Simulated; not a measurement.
# VF6Cs2Tl, PBE: a self-consistent calculation at fixed positions

Program: an electronic-structure code (development build), plane waves with its own PAW datasets. The cell is disordered. It was generated, and needn't be a real material.

## Input

Lengths are in Å, energies in eV and positions fractional. Keys for the starting density, mixing and convergence are left out.

```yaml
crystal:
  lattice:
    - [6.795549, 0.045929, 0.13015]
    - [0.109534, 6.364685, 0.473686]
    - [0.064145, 0.588906, 5.248916]
  atoms:
    - { symbol: V, position: [0.877182, 0.703232, 0.024394] }
    - { symbol: F, position: [0.283973, 0.095082, 0.968786] }
    - { symbol: F, position: [0.309928, 0.451869, 0.97877] }
    - { symbol: F, position: [0.599734, 0.805769, 0.24388] }
    - { symbol: F, position: [0.659853, 0.065558, 0.281184] }
    - { symbol: F, position: [0.449383, 0.214987, 0.150038] }
    - { symbol: F, position: [0.049872, 0.357818, 0.858121] }
    - { symbol: Cs, position: [0.648018, 0.371523, 0.640104] }
    - { symbol: Cs, position: [0.236, 0.869913, 0.532581] }
    - { symbol: Tl, position: [0.123148, 0.39593, 0.356543] }
kpoints:
  mp_grid: { grid: [3, 3, 4], shift: [0.5, 0.0, 0.0] }
magnetization:
  spin_polarized: false
scf:
  occupations: { method: gaussian, width: 0.0276 }
  lower_state_search: "off"
hamiltonian:
  pseudopotentials: { kind: paw }
  xc: pbe
basis:
  ecutwfc: 420
```

## Result

- Free energy: -30536.2550 eV per cell, -3053.6255 eV per atom (its zero depends on the PAW datasets)
- Energy extrapolated to zero smearing: -30536.2520 eV per cell
- Valence electrons: 86
- k-points at the start of the run: 19
- Spin: not polarised

Electrons near each atom are the smooth valence density's integral over a sphere (radii in Å: V 1.40, F 0.96, Cs 1.40, Tl 1.40). The spheres may overlap, only waves up to 11 Å⁻¹ are summed, and the values aren't ionic charges.

| Atom | Electrons |
|---|---|
| V 1 | 11.47 |
| F 2 | 6.59 |
| F 3 | 6.64 |
| F 4 | 6.60 |
| F 5 | 6.57 |
| F 6 | 6.54 |
| F 7 | 6.60 |
| Cs 8 | 6.70 |
| Cs 9 | 6.69 |
| Tl 10 | 11.20 |

Long-wave Fourier components of the smooth valence density, as its integral over the cell times exp(-iG·r), in electrons:

| h k l | d, Å | Re | Im |
|---|---|---|---|
| 1 0 0 | 6.792 | -0.24 | -8.57 |
| 0 1 0 | 6.272 | -7.27 | -9.71 |
| 0 0 1 | 5.189 | 14.6 | -14.7 |
| 1 1 0 | 4.654 | -27.9 | 8.49 |
| 1 -1 0 | 4.563 | -0.05 | -0.53 |
| 0 1 1 | 4.418 | -0.40 | -7.06 |
| 1 0 1 | 4.180 | 6.40 | 6.63 |
| 1 0 -1 | 4.069 | -3.39 | -10.9 |
| 1 1 1 | 3.769 | -6.09 | 23.6 |
| 0 1 -1 | 3.679 | -5.37 | 7.37 |
| 1 -1 -1 | 3.642 | 4.87 | -9.94 |
| 2 0 0 | 3.396 | -5.07 | -7.41 |
| 1 -1 1 | 3.246 | 20.9 | -7.20 |
| 1 1 -1 | 3.224 | -26.6 | -6.27 |

This state isn't known to be the ground state.
